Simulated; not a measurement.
# Fe3NCr3, PBEsol: a self-consistent calculation at fixed positions

Program: an electronic-structure code (development build), plane waves with its own PAW datasets. The cell is a known structure type with other elements put in, at an estimated volume. It was generated, and needn't be a real material.

## Input

Lengths are in Å, energies in eV and positions fractional. Keys for the starting density, mixing and convergence are left out.

```yaml
crystal:
  lattice:
    - [4.05174139, 0.0, 0.0]
    - [0.0, 4.05174139, 0.0]
    - [0.0, 0.0, 4.05174139]
  atoms:
    - { symbol: Fe, position: [0.0, 0.5, 0.5] }
    - { symbol: Fe, position: [0.5, 0.0, 0.5] }
    - { symbol: Fe, position: [0.5, 0.5, 0.0] }
    - { symbol: "N", position: [0.5, 0.5, 0.5] }
    - { symbol: Cr, position: [0.5, 0.0, 0.0] }
    - { symbol: Cr, position: [0.0, 0.5, 0.0] }
    - { symbol: Cr, position: [0.0, 0.0, 0.5] }
kpoints:
  mp_grid: { grid: [5, 5, 5], shift: [0.0, 0.0, 0.0] }
magnetization:
  spin_polarized: false
scf:
  occupations: { method: fermi_dirac }
  lower_state_search: "off"
hamiltonian:
  pseudopotentials: { kind: paw }
  xc: pbesol
basis:
  ecutwfc: 420
```

## Result

- Free energy: -23762.4831 eV per cell, -3394.6404 eV per atom (its zero depends on the PAW datasets)
- Energy extrapolated to zero smearing: -23762.3816 eV per cell
- Valence electrons: 95
- k-points at the start of the run: 10
- Spin: not polarised

Electrons near each atom are the smooth valence density's integral over a sphere (radii in Å: Fe 1.40, N 1.02, Cr 1.40). The spheres may overlap, only waves up to 11 Å⁻¹ are summed, and the values aren't ionic charges.

| Atom | Electrons |
|---|---|
| Fe 1 | 17.69 |
| Fe 2 | 17.69 |
| Fe 3 | 17.69 |
| N 4 | 4.98 |
| Cr 5 | 15.05 |
| Cr 6 | 15.05 |
| Cr 7 | 15.05 |

Long-wave Fourier components of the smooth valence density, as its integral over the cell times exp(-iG·r), in electrons:

| h k l | d, Å | Re | Im |
|---|---|---|---|
| 0 0 1 | 4.052 | -6.04 | 0.00 |
| 0 1 0 | 4.052 | -6.04 | 0.00 |
| 1 0 0 | 4.052 | -6.04 | 0.00 |
| 0 1 1 | 2.865 | -17.2 | 0.00 |
| 0 1 -1 | 2.865 | -17.2 | 0.00 |
| 1 0 1 | 2.865 | -17.2 | 0.00 |
| 1 0 -1 | 2.865 | -17.2 | 0.00 |
| 1 1 0 | 2.865 | -17.2 | 0.00 |
| 1 -1 0 | 2.865 | -17.2 | 0.00 |
| 1 1 1 | 2.339 | 3.21 | 0.00 |
| 1 1 -1 | 2.339 | 3.21 | 0.00 |
| 1 -1 1 | 2.339 | 3.21 | 0.00 |
| 1 -1 -1 | 2.339 | 3.21 | 0.00 |
| 0 0 2 | 2.026 | 47.8 | 0.00 |

This state isn't known to be the ground state.
